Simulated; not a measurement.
# Ti2O4, PBE with spin-orbit coupling: a self-consistent calculation at fixed positions

Program: an electronic-structure code (development build), plane waves with its own PAW datasets. The cell is strained, with displaced atoms. It was generated, and needn't be a real material.

## Input

Lengths are in Å, energies in eV and positions fractional. Keys for the starting density, mixing and convergence are left out.

```yaml
crystal:
  lattice:
    - [-1.85029304, 1.91598589, 4.78492424]
    - [1.97590086, -1.92248392, 4.83743319]
    - [1.8954711, 1.96766198, -4.78750705]
  atoms:
    - { symbol: Ti, position: [0.00395089, 0.97850998, 0.99189516], spin: 1, spin_axis: [0.34387, 0.35696, -0.86852] }
    - { symbol: Ti, position: [0.75178096, 0.26727162, 0.51224345], spin: 1, spin_axis: [0.34387, 0.35696, -0.86852] }
    - { symbol: O, position: [0.17847031, 0.17171144, 0.99849455] }
    - { symbol: O, position: [0.91757717, 0.42989813, 0.49799324] }
    - { symbol: O, position: [0.5816295, 0.07138843, 0.50601429] }
    - { symbol: O, position: [0.83747524, 0.8260495, 0.00454948] }
kpoints:
  mp_grid: { grid: [5, 5, 6], shift: [0.0, 0.0, 0.0] }
magnetization:
  noncollinear: true
  spin_orbit: true
scf:
  occupations: { method: fermi_dirac, width: 0.0473 }
hamiltonian:
  pseudopotentials: { kind: paw_fr }
  xc: pbe
basis:
  ecutwfc: 420
```

## Result

- Free energy: -7272.2999 eV per cell, -1212.0500 eV per atom (its zero depends on the PAW datasets)
- Energy extrapolated to zero smearing: -7272.2999 eV per cell
- Valence electrons: 48
- k-points at the start of the run: 150
- Spin: spinor wavefunctions, with every site's spin moment under 0.01 μB

Electrons near each atom are the smooth valence density's integral over a sphere (radii in Å: Ti 1.40, O 0.95). The spheres may overlap, only waves up to 11 Å⁻¹ are summed, and the values aren't ionic charges.

| Atom | Electrons |
|---|---|
| Ti 1 | 13.05 |
| Ti 2 | 12.78 |
| O 3 | 5.82 |
| O 4 | 5.93 |
| O 5 | 5.83 |
| O 6 | 5.98 |

Long-wave Fourier components of the smooth valence density, as its integral over the cell times exp(-iG·r), in electrons:

| h k l | d, Å | Re | Im |
|---|---|---|---|
| 1 1 -1 | 4.810 | 0.28 | 1.19 |
| 0 1 0 | 3.623 | 11.8 | -11.3 |
| 0 1 -1 | 3.603 | 12.8 | 12.9 |
| 1 0 0 | 3.598 | 12.9 | 12.5 |
| 1 0 -1 | 3.558 | 13.2 | -13.5 |
| 0 0 1 | 2.773 | 0.02 | 0.88 |
| 1 -1 0 | 2.709 | -0.04 | -2.26 |
| 1 2 -1 | 2.501 | -0.86 | -0.31 |
| 1 2 -2 | 2.475 | -2.37 | 2.62 |
| 2 1 -1 | 2.470 | -2.15 | 2.61 |
| 2 1 -2 | 2.438 | -1.58 | -1.17 |
| 1 1 0 | 2.421 | 3.27 | 0.14 |
| 2 2 -2 | 2.405 | 6.68 | 0.32 |
| 1 1 -2 | 2.385 | 2.79 | 0.25 |

This state isn't known to be the ground state.
